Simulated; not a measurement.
# O8P2Ba2, a composed functional: a self-consistent calculation at fixed positions

Program: an electronic-structure code (development build), plane waves with its own PAW datasets. The cell is a known structure type with other elements put in, at an estimated volume. It was generated, and needn't be a real material.

## Input

Lengths are in Å, energies in eV and positions fractional. Keys for the starting density, mixing and convergence are left out.

```yaml
crystal:
  lattice:
    - [2.968324, 4.431898, 0.0]
    - [2.968324, -4.431898, 0.0]
    - [0.0, 0.0, -7.111766]
  atoms:
    - { symbol: O, position: [0.7038, 0.7778, 0.75] }
    - { symbol: O, position: [0.2962, 0.2222, 0.25] }
    - { symbol: O, position: [0.7778, 0.7038, 0.25] }
    - { symbol: O, position: [0.2222, 0.2962, 0.75] }
    - { symbol: P, position: [0.3501, 0.6499, 0.75] }
    - { symbol: P, position: [0.6499, 0.3501, 0.25] }
    - { symbol: Ba, position: [0.0, 0.0, 0.0] }
    - { symbol: Ba, position: [0.0, 0.0, 0.5] }
    - { symbol: O, position: [0.243, 0.757, 0.9491] }
    - { symbol: O, position: [0.757, 0.243, 0.4491] }
    - { symbol: O, position: [0.757, 0.243, 0.0509] }
    - { symbol: O, position: [0.243, 0.757, 0.5509] }
kpoints:
  mp_grid: { grid: [4, 4, 3], shift: [0.5, 0.5, 0.0] }
magnetization:
  spin_polarized: false
scf:
  occupations: { method: fermi_dirac, width: 0.0422 }
  lower_state_search: "off"
hamiltonian:
  pseudopotentials: { kind: paw }
  xc: { exchange: rpbe, correlation: lda }
basis:
  ecutwfc: 420
```

## Result

- Free energy: -18210.5428 eV per cell, -1517.5452 eV per atom (its zero depends on the PAW datasets)
- Energy extrapolated to zero smearing: -18210.5116 eV per cell
- Valence electrons: 78
- k-points at the start of the run: 12
- Spin: not polarised

Electrons near each atom are the smooth valence density's integral over a sphere (radii in Å: O 0.95, P 1.39, Ba 1.40). The spheres may overlap, only waves up to 11 Å⁻¹ are summed, and the values aren't ionic charges.

| Atom | Electrons |
|---|---|
| O 1 | 5.73 |
| O 2 | 5.73 |
| O 3 | 5.73 |
| O 4 | 5.73 |
| P 5 | 6.56 |
| P 6 | 6.56 |
| Ba 7 | 7.77 |
| Ba 8 | 7.77 |
| O 9 | 5.72 |
| O 10 | 5.72 |
| O 11 | 5.72 |
| O 12 | 5.72 |

Long-wave Fourier components of the smooth valence density, as its integral over the cell times exp(-iG·r), in electrons:

| h k l | d, Å | Re | Im |
|---|---|---|---|
| 0 1 0 | 4.933 | 9.00 | 0.00 |
| 1 0 0 | 4.933 | 9.00 | 0.00 |
| 1 -1 0 | 4.432 | 7.85 | 0.00 |
| 0 1 1 | 4.053 | -10.7 | 0.00 |
| 0 1 -1 | 4.053 | 10.7 | 0.00 |
| 1 0 1 | 4.053 | 10.7 | 0.00 |
| 1 0 -1 | 4.053 | -10.7 | 0.00 |
| 1 -1 1 | 3.761 | -12.7 | 0.00 |
| 1 -1 -1 | 3.761 | 12.7 | 0.00 |
| 0 0 2 | 3.556 | 1.18 | 0.00 |
| 1 1 0 | 2.968 | 9.64 | 0.00 |
| 0 1 2 | 2.885 | 9.84 | 0.00 |
| 0 1 -2 | 2.885 | 9.84 | 0.00 |
| 1 0 2 | 2.885 | 9.84 | 0.00 |

This state isn't known to be the ground state.
